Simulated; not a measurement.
# Fe2Yb2Ge2, r2SCAN with spin-orbit coupling: a self-consistent calculation at fixed positions

Program: an electronic-structure code (development build), plane waves with its own PAW datasets. The cell is strained, with displaced atoms. It was generated, and needn't be a real material.

## Input

Lengths are in Å, energies in eV and positions fractional. Keys for the starting density, mixing and convergence are left out.

```yaml
crystal:
  lattice:
    - [0.074073, 3.919951, -0.040419]
    - [5.251336, -1.859348, 0.144406]
    - [-1.292368, 1.992147, -5.477654]
  atoms:
    - { symbol: Fe, position: [0.192061, 0.7901, 0.404381], spin: 4, spin_axis: [0.95979, 0.08212, -0.26845] }
    - { symbol: Fe, position: [0.798028, 0.200171, 0.589685], spin: 4, spin_axis: [0.95979, 0.08212, -0.26845] }
    - { symbol: Yb, position: [0.425687, 0.667392, 0.797376], spin: 1, spin_axis: [0.95979, 0.08212, -0.26845] }
    - { symbol: Yb, position: [0.544963, 0.338516, 0.235266], spin: 1, spin_axis: [0.95979, 0.08212, -0.26845] }
    - { symbol: Ge, position: [0.193829, 0.13057, 0.809263] }
    - { symbol: Ge, position: [0.858606, 0.891992, 0.17025] }
kpoints:
  mp_grid: { grid: [5, 4, 4], shift: [0.0, 0.0, 0.0] }
magnetization:
  noncollinear: true
  spin_orbit: true
scf:
  occupations: { method: cold, width: 0.0415 }
hamiltonian:
  pseudopotentials: { kind: paw_fr }
  xc: r2scan
basis:
  ecutwfc: 500
```

## Result

- Free energy: -45134.9183 eV per cell, -7522.4864 eV per atom (its zero depends on the PAW datasets)
- Energy extrapolated to zero smearing: -45134.9187 eV per cell
- Valence electrons: 108
- k-points at the start of the run: 80
- Spin: spinor wavefunctions
- Total spin moment of the cell: about (5.2, 0.5, -1.4) μB

Electrons near each atom are the smooth valence density's integral over a sphere (radii in Å: Fe 1.40, Yb 1.40, Ge 1.40). The spheres may overlap, only waves up to 11 Å⁻¹ are summed, and the values aren't ionic charges. The spin moments are the program's own, under a smooth weight round each atom that overlaps its neighbours', so an atom can show some of a neighbour's spin and they needn't add up to the total.

| Atom | Electrons | Spin moment (x, y, z), μB |
|---|---|---|
| Fe 1 | 15.45 | 2.61, 0.22, -0.73 |
| Fe 2 | 15.61 | 2.48, 0.21, -0.69 |
| Yb 3 | 22.07 | 0.05, 0.01, -0.01 |
| Yb 4 | 22.07 | 0.10, 0.01, -0.03 |
| Ge 5 | 13.32 | -0.01, 0.00, 0.00 |
| Ge 6 | 13.28 | -0.02, 0.00, 0.00 |

Long-wave Fourier components of the smooth valence density, as its integral over the cell times exp(-iG·r), in electrons:

| h k l | d, Å | Re | Im |
|---|---|---|---|
| 0 0 1 | 5.424 | -5.42 | -0.61 |
| 0 1 0 | 5.105 | 4.43 | -0.63 |
| 0 1 -1 | 4.320 | 1.44 | 3.17 |
| 1 0 0 | 3.592 | -14.8 | -4.58 |
| 1 -1 1 | 3.543 | -10.2 | -0.54 |
| 1 0 1 | 3.433 | 7.62 | -3.17 |
| 1 -1 0 | 3.313 | 5.37 | -1.21 |
| 0 1 1 | 3.313 | -6.31 | 4.20 |
| 0 0 2 | 2.712 | -31.0 | 4.57 |
| 1 -1 2 | 2.710 | -18.7 | 1.46 |
| 0 1 -2 | 2.704 | 27.5 | 8.05 |
| 1 0 -1 | 2.691 | -21.2 | -0.74 |
| 1 1 0 | 2.667 | 41.0 | 4.06 |
| 0 2 -1 | 2.583 | -35.0 | 1.70 |

This state isn't known to be the ground state.
